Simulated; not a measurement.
# K4Cu2Cl2O4, r2SCAN +U: a self-consistent calculation at fixed positions

Program: an electronic-structure code (development build), plane waves with its own PAW datasets. The cell is a known structure type with other elements put in, at an estimated volume. It was generated, and needn't be a real material.

## Input

Lengths are in Å, energies in eV and positions fractional. Keys for the starting density, mixing and convergence are left out.

```yaml
crystal:
  lattice:
    - [0.0, 7.34579573, 0.0]
    - [4.24109939, 0.0, 0.0]
    - [0.0, -2.44859858, 9.47218413]
  atoms:
    - { symbol: K, position: [0.255, 0.0, 0.765], spin: 0.6 }
    - { symbol: K, position: [0.755, 0.5, 0.765], spin: 0.6 }
    - { symbol: K, position: [0.245, 0.5, 0.235], spin: 0.6 }
    - { symbol: K, position: [0.745, 0.0, 0.235], spin: 0.6 }
    - { symbol: Cu, position: [0.0, 0.5, 0.5], spin: -3.43 }
    - { symbol: Cu, position: [0.5, 0.0, 0.5], spin: 3.43 }
    - { symbol: Cl, position: [0.0, 0.0, 0.0], spin: 0.6 }
    - { symbol: Cl, position: [0.5, 0.5, 0.0], spin: 0.6 }
    - { symbol: O, position: [0.437, 0.0, 0.311], spin: 0.6 }
    - { symbol: O, position: [0.937, 0.5, 0.311], spin: 0.6 }
    - { symbol: O, position: [0.063, 0.5, 0.689], spin: 0.6 }
    - { symbol: O, position: [0.563, 0.0, 0.689], spin: 0.6 }
kpoints:
  mp_grid: { grid: [3, 4, 2], shift: [0.5, 0.0, 0.5] }
magnetization:
  spin_polarized: true
scf:
  occupations: { method: fermi_dirac }
  lower_state_search: "off"
hamiltonian:
  pseudopotentials: { kind: paw }
  xc: r2scan
  hubbard:
    projectors: all-electron-ortho-atomic
    sites: [{ species: Cu, l: d, u: 3.49, j: 0.5 }]
basis:
  ecutwfc: 500
```

## Result

- Free energy: -23874.1330 eV per cell, -1989.5111 eV per atom (its zero depends on the PAW datasets)
- Valence electrons: 112
- Spin: collinear
- Total spin moment of the cell: about 0.1 μB

Electrons near each atom are the smooth valence density's integral over a sphere (radii in Å: K 1.40, Cu 1.40, Cl 1.28, O 0.95). The spheres may overlap, only waves up to 11 Å⁻¹ are summed, and the values aren't ionic charges. The spin moments are the program's own, from other spheres that don't overlap.

| Atom | Electrons | Spin moment, μB |
|---|---|---|
| K 1 | 7.86 | 0.00 |
| K 2 | 7.86 | 0.00 |
| K 3 | 7.86 | 0.00 |
| K 4 | 7.86 | 0.00 |
| Cu 5 | 19.12 | -0.49 |
| Cu 6 | 19.12 | 0.49 |
| Cl 7 | 6.15 | 0.00 |
| Cl 8 | 6.15 | 0.00 |
| O 9 | 5.50 | 0.60 |
| O 10 | 5.50 | -0.60 |
| O 11 | 5.50 | -0.60 |
| O 12 | 5.50 | 0.60 |

Long-wave Fourier components of the smooth valence density, as its integral over the cell times exp(-iG·r), in electrons:

| h k l | d, Å | Re | Im |
|---|---|---|---|
| 0 0 1 | 9.472 | -28.8 | 0.00 |
| 0 0 2 | 4.736 | 1.90 | 0.00 |
| 1 1 0 | 3.643 | -41.4 | 0.00 |
| 1 -1 0 | 3.643 | -41.4 | 0.00 |
| 2 0 -1 | 3.643 | -41.4 | 0.00 |
| 1 1 -1 | 3.556 | 30.3 | 0.00 |
| 1 -1 -1 | 3.556 | 30.3 | 0.00 |
| 2 0 0 | 3.556 | 30.3 | 0.00 |
| 1 1 1 | 3.263 | 59.2 | 0.00 |
| 1 -1 1 | 3.263 | 59.2 | 0.00 |
| 2 0 -2 | 3.263 | 59.2 | 0.00 |
| 0 0 3 | 3.157 | -11.0 | 0.00 |
| 1 1 -2 | 3.085 | -17.9 | 0.00 |
| 1 -1 -2 | 3.085 | -17.9 | 0.00 |

This state isn't known to be the ground state.
